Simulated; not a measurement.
# ThBa2Cu2S5, a composed functional: a self-consistent calculation at fixed positions

Program: an electronic-structure code (development build), plane waves with its own PAW datasets. The cell is strained, with displaced atoms. It was generated, and needn't be a real material.

## Input

Lengths are in Å, energies in eV and positions fractional. Keys for the starting density, mixing and convergence are left out.

```yaml
crystal:
  lattice:
    - [-0.003238, 4.16948, 0.000942]
    - [6.878014, -2.090074, -0.002751]
    - [-2.732725, 2.084936, -8.528064]
  atoms:
    - { symbol: Th, position: [0.962302, 0.027205, 0.032855] }
    - { symbol: Ba, position: [0.182875, 0.635215, 0.340638] }
    - { symbol: Ba, position: [0.802423, 0.327949, 0.693926] }
    - { symbol: Cu, position: [0.58516, 0.8355, 0.666482] }
    - { symbol: Cu, position: [0.503379, 0.208973, 0.285643] }
    - { symbol: S, position: [0.185575, 0.983798, 0.697201] }
    - { symbol: S, position: [0.852103, 0.012788, 0.310119] }
    - { symbol: S, position: [0.353964, 0.718841, 0.931044] }
    - { symbol: S, position: [0.554953, 0.296121, 0.080061] }
    - { symbol: S, position: [0.474314, 0.463619, 0.454514] }
kpoints:
  mp_grid: { grid: [5, 3, 2], shift: [0.0, 0.0, 0.5] }
magnetization:
  spin_polarized: false
scf:
  occupations: { method: fermi_dirac, width: 0.0241 }
  lower_state_search: "off"
hamiltonian:
  pseudopotentials: { kind: paw }
  xc: { exchange: rpw86, correlation: pbe }
basis:
  ecutwfc: 420
```

## Result

- Free energy: -43242.9324 eV per cell, -4324.2932 eV per atom (its zero depends on the PAW datasets)
- Energy extrapolated to zero smearing: -43242.9324 eV per cell
- Valence electrons: 100
- k-points at the start of the run: 15
- Spin: not polarised

Electrons near each atom are the smooth valence density's integral over a sphere (radii in Å: Th 1.40, Ba 1.40, Cu 1.40, S 1.32). The spheres may overlap, only waves up to 11 Å⁻¹ are summed, and the values aren't ionic charges.

| Atom | Electrons |
|---|---|
| Th 1 | 8.65 |
| Ba 2 | 7.47 |
| Ba 3 | 7.33 |
| Cu 4 | 18.54 |
| Cu 5 | 19.29 |
| S 6 | 5.51 |
| S 7 | 5.49 |
| S 8 | 5.31 |
| S 9 | 5.60 |
| S 10 | 5.86 |

Long-wave Fourier components of the smooth valence density, as the integral over the cell of the density times exp(-iG·r), in electrons:

| h k l | d, Å | Re | Im |
|---|---|---|---|
| 0 0 1 | 8.529 | -10.1 | -5.09 |
| 0 1 0 | 6.550 | 16.8 | -5.27 |
| 0 1 -1 | 6.184 | 30.8 | -8.90 |
| 0 1 1 | 4.566 | -20.7 | -0.12 |
| 0 0 2 | 4.265 | -21.4 | -6.13 |
| 0 1 -2 | 4.208 | -15.7 | 19.1 |
| 1 -1 1 | 3.952 | -19.8 | -3.68 |
| 1 0 0 | 3.950 | -26.5 | 7.22 |
| 1 -1 0 | 3.795 | -4.59 | 2.03 |
| 1 0 1 | 3.791 | 4.48 | 0.32 |
| 0 2 -1 | 3.426 | 27.5 | -9.92 |
| 1 -1 2 | 3.409 | 22.5 | 3.76 |
| 1 0 -1 | 3.408 | 17.1 | -6.32 |
| 0 2 0 | 3.275 | -15.2 | 5.52 |

This state isn't known to be the ground state.
